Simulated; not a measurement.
# N8, a composed functional: a self-consistent calculation at fixed positions

Program: an electronic-structure code (development build), plane waves with its own PAW datasets. The cell is strained, with displaced atoms. It was generated, and needn't be a real material.

## Input

Lengths are in Å, energies in eV and positions fractional. Keys for the starting density, mixing and convergence are left out.

```yaml
crystal:
  lattice:
    - [5.52043793, 0.07665489, 0.02706216]
    - [0.07665489, 5.73241899, -0.00382486]
    - [0.02706216, -0.00382486, 5.5153325]
  atoms:
    - { symbol: "N", position: [0.04872013, 0.04571105, 0.05120358] }
    - { symbol: "N", position: [0.47377419, 0.95081232, 0.56051455] }
    - { symbol: "N", position: [0.55397927, 0.45352667, 0.93376016] }
    - { symbol: "N", position: [0.94931063, 0.52641832, 0.47138004] }
    - { symbol: "N", position: [0.94307968, 0.96387708, 0.94387581] }
    - { symbol: "N", position: [0.5355546, 0.03527412, 0.45529186] }
    - { symbol: "N", position: [0.451595, 0.54876044, 0.06113595] }
    - { symbol: "N", position: [0.04748784, 0.46718086, 0.564051] }
kpoints:
  mp_grid: { grid: [3, 3, 3], shift: [0.0, 0.0, 0.5] }
magnetization:
  spin_polarized: false
scf:
  occupations: { method: fermi_dirac }
  lower_state_search: "off"
hamiltonian:
  pseudopotentials: { kind: paw }
  xc: { exchange: r2scan, correlation: pbe }
basis:
  ecutwfc: 500
```

## Result

- Free energy: -3054.4788 eV per cell, -381.8099 eV per atom (its zero depends on the PAW datasets)
- Energy extrapolated to zero smearing: -3054.4788 eV per cell
- Valence electrons: 40
- k-points at the start of the run: 14
- Spin: not polarised

Electrons near each atom are the smooth valence density's integral over a sphere (radii in Å: N 1.02). The spheres may overlap, only waves up to 11 Å⁻¹ are summed, and the values aren't ionic charges.

| Atom | Electrons |
|---|---|
| N 1 | 6.10 |
| N 2 | 6.69 |
| N 3 | 5.78 |
| N 4 | 6.77 |
| N 5 | 6.10 |
| N 6 | 6.69 |
| N 7 | 5.78 |
| N 8 | 6.77 |

Long-wave Fourier components of the smooth valence density, as its integral over the cell times exp(-iG·r), in electrons:

| h k l | d, Å | Re | Im |
|---|---|---|---|
| 0 1 0 | 5.731 | -0.08 | 0.00 |
| 1 0 0 | 5.519 | -0.33 | 0.70 |
| 0 0 1 | 5.515 | -0.37 | 1.60 |
| 1 1 0 | 4.030 | -0.66 | -0.56 |
| 0 1 -1 | 3.977 | 0.59 | 0.14 |
| 0 1 1 | 3.971 | 0.48 | -0.82 |
| 1 -1 0 | 3.922 | -0.68 | 1.01 |
| 1 0 1 | 3.920 | -0.25 | 0.27 |
| 1 0 -1 | 3.882 | 0.94 | -0.55 |
| 1 1 1 | 3.264 | 24.0 | -0.79 |
| 1 1 -1 | 3.245 | 24.7 | 0.90 |
| 1 -1 1 | 3.208 | 24.1 | -0.86 |
| 1 -1 -1 | 3.184 | 23.7 | 0.72 |
| 0 2 0 | 2.865 | 22.1 | 0.32 |

This state isn't known to be the ground state.
